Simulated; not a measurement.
# Pd2Hg2As2Se6, PBE: a self-consistent calculation at fixed positions

Program: an electronic-structure code (development build), plane waves with its own PAW datasets. The cell is a known structure type with other elements put in, then strained and with its atoms displaced. It was generated, and needn't be a real material.

## Input

Lengths are in Å, energies in eV and positions fractional. Keys for the starting density, mixing and convergence are left out.

```yaml
crystal:
  lattice:
    - [-7.930149, -0.032247, 0.07505]
    - [-1.501033, -5.698777, 3.040214]
    - [-1.453967, 5.686349, 3.038995]
  atoms:
    - { symbol: Pd, position: [0.747771, 0.99037, 0.011908] }
    - { symbol: Pd, position: [0.25049, 0.037831, 0.978611] }
    - { symbol: Hg, position: [0.223872, 0.689906, 0.321504] }
    - { symbol: Hg, position: [0.710634, 0.331493, 0.692521] }
    - { symbol: As, position: [0.709325, 0.676473, 0.376211] }
    - { symbol: As, position: [0.195219, 0.393773, 0.685404] }
    - { symbol: Se, position: [0.573578, 0.437634, 0.451106] }
    - { symbol: Se, position: [0.081002, 0.435724, 0.42085] }
    - { symbol: Se, position: [0.012616, 0.190698, 0.765022] }
    - { symbol: Se, position: [0.522116, 0.748641, 0.178144] }
    - { symbol: Se, position: [0.553069, 0.048825, 0.787416] }
    - { symbol: Se, position: [0.059184, 0.735004, 0.016961] }
kpoints:
  mp_grid: { grid: [3, 4, 4], shift: [0.0, 0.5, 0.5] }
magnetization:
  spin_polarized: false
scf:
  occupations: { method: fermi_dirac }
  lower_state_search: "off"
hamiltonian:
  pseudopotentials: { kind: paw }
  xc: pbe
basis:
  ecutwfc: 420
```

## Result

- Free energy: -84097.4931 eV per cell, -7008.1244 eV per atom (its zero depends on the PAW datasets)
- Energy extrapolated to zero smearing: -84097.3772 eV per cell
- Valence electrons: 202
- k-points at the start of the run: 24
- Spin: not polarised

Electrons near each atom are the smooth valence density's integral over a sphere (radii in Å: Pd 1.40, Hg 1.40, As 1.40, Se 1.40). The spheres may overlap, only waves up to 11 Å⁻¹ are summed, and the values aren't ionic charges.

| Atom | Electrons |
|---|---|
| Pd 1 | 17.14 |
| Pd 2 | 17.12 |
| Hg 3 | 18.65 |
| Hg 4 | 18.70 |
| As 5 | 14.22 |
| As 6 | 14.70 |
| Se 7 | 15.20 |
| Se 8 | 15.21 |
| Se 9 | 15.07 |
| Se 10 | 15.12 |
| Se 11 | 15.16 |
| Se 12 | 15.41 |

Long-wave Fourier components of the smooth valence density, as its integral over the cell times exp(-iG·r), in electrons:

| h k l | d, Å | Re | Im |
|---|---|---|---|
| 1 0 0 | 7.099 | -1.02 | -0.24 |
| 0 1 -1 | 5.692 | -0.92 | -3.55 |
| 1 1 0 | 5.428 | 0.28 | -1.89 |
| 1 0 1 | 5.399 | -3.87 | 4.27 |
| 0 1 0 | 5.343 | -8.54 | 1.59 |
| 0 0 1 | 5.343 | 2.27 | 6.83 |
| 1 1 -1 | 4.457 | -3.11 | 13.1 |
| 1 -1 1 | 4.425 | 0.25 | -12.4 |
| 2 1 0 | 3.713 | -5.39 | 22.9 |
| 2 0 1 | 3.695 | 1.37 | 20.6 |
| 1 0 -1 | 3.641 | 14.8 | -13.7 |
| 1 -1 0 | 3.632 | -16.1 | 14.5 |
| 2 0 0 | 3.550 | -15.0 | -64.1 |
| 1 1 1 | 3.379 | -7.03 | 3.87 |

This state isn't known to be the ground state.
